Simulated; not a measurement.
# Si2Zr2O8, PBE: a self-consistent calculation at fixed positions

Program: an electronic-structure code (development build), plane waves with its own PAW datasets. The cell is strained, with displaced atoms. It was generated, and needn't be a real material.

## Input

Lengths are in Å, energies in eV and positions fractional. Keys for the starting density, mixing and convergence are left out.

```yaml
crystal:
  lattice:
    - [-3.332625, 3.432427, 2.994316]
    - [3.521561, -3.467031, 3.241502]
    - [3.249224, 3.38363, -3.03258]
  atoms:
    - { symbol: Si, position: [0.379321, 0.669447, 0.76105] }
    - { symbol: Si, position: [0.657805, 0.384839, 0.262247] }
    - { symbol: Zr, position: [0.897248, 0.120383, 0.753657] }
    - { symbol: Zr, position: [0.150161, 0.901072, 0.251869] }
    - { symbol: O, position: [0.272584, 0.186345, 0.093076] }
    - { symbol: O, position: [0.179998, 0.587214, 0.899752] }
    - { symbol: O, position: [0.651093, 0.197485, 0.449565] }
    - { symbol: O, position: [0.172177, 0.232966, 0.527886] }
    - { symbol: O, position: [0.739334, 0.83167, 0.943248] }
    - { symbol: O, position: [0.780033, 0.740602, 0.457391] }
    - { symbol: O, position: [0.345528, 0.793993, 0.571324] }
    - { symbol: O, position: [0.781544, 0.35423, 0.057835] }
kpoints:
  mp_grid: { grid: [4, 4, 4], shift: [0.0, 0.5, 0.5] }
magnetization:
  spin_polarized: false
scf:
  occupations: { method: fermi_dirac }
  lower_state_search: "off"
hamiltonian:
  pseudopotentials: { kind: paw }
  xc: pbe
basis:
  ecutwfc: 420
```

## Result

- Free energy: -14193.0657 eV per cell, -1182.7555 eV per atom (its zero depends on the PAW datasets)
- Energy extrapolated to zero smearing: -14193.0657 eV per cell
- Valence electrons: 80
- k-points at the start of the run: 32
- Spin: not polarised

Electrons near each atom are the smooth valence density's integral over a sphere (radii in Å: Si 1.40, Zr 1.40, O 0.95). The spheres may overlap, only waves up to 11 Å⁻¹ are summed, and the values aren't ionic charges.

| Atom | Electrons |
|---|---|
| Si 1 | 7.30 |
| Si 2 | 6.56 |
| Zr 3 | 10.01 |
| Zr 4 | 9.99 |
| O 5 | 5.81 |
| O 6 | 5.92 |
| O 7 | 5.78 |
| O 8 | 5.70 |
| O 9 | 5.81 |
| O 10 | 5.78 |
| O 11 | 5.94 |
| O 12 | 5.92 |

Long-wave Fourier components of the smooth valence density, as the integral over the cell of the density times exp(-iG·r), in electrons:

| h k l | d, Å | Re | Im |
|---|---|---|---|
| 1 -1 0 | 4.858 | 0.40 | 1.50 |
| 0 0 1 | 4.742 | -1.53 | 0.36 |
| 0 1 0 | 4.726 | 10.7 | -2.11 |
| 0 1 -1 | 4.620 | -4.01 | 0.54 |
| 1 0 0 | 4.574 | 8.41 | -0.46 |
| 1 0 -1 | 4.447 | 7.18 | -1.41 |
| 1 -1 1 | 3.407 | -22.3 | -1.54 |
| 1 -1 -1 | 3.380 | 21.1 | 2.05 |
| 1 1 -1 | 3.113 | 1.83 | 1.51 |
| 1 -2 0 | 2.812 | 8.57 | -1.09 |
| 1 -2 1 | 2.796 | 4.25 | -0.32 |
| 0 1 1 | 2.756 | -6.31 | -2.52 |
| 1 0 1 | 2.732 | 1.29 | 2.74 |
| 2 -1 0 | 2.716 | 2.83 | 2.80 |

This state isn't known to be the ground state.
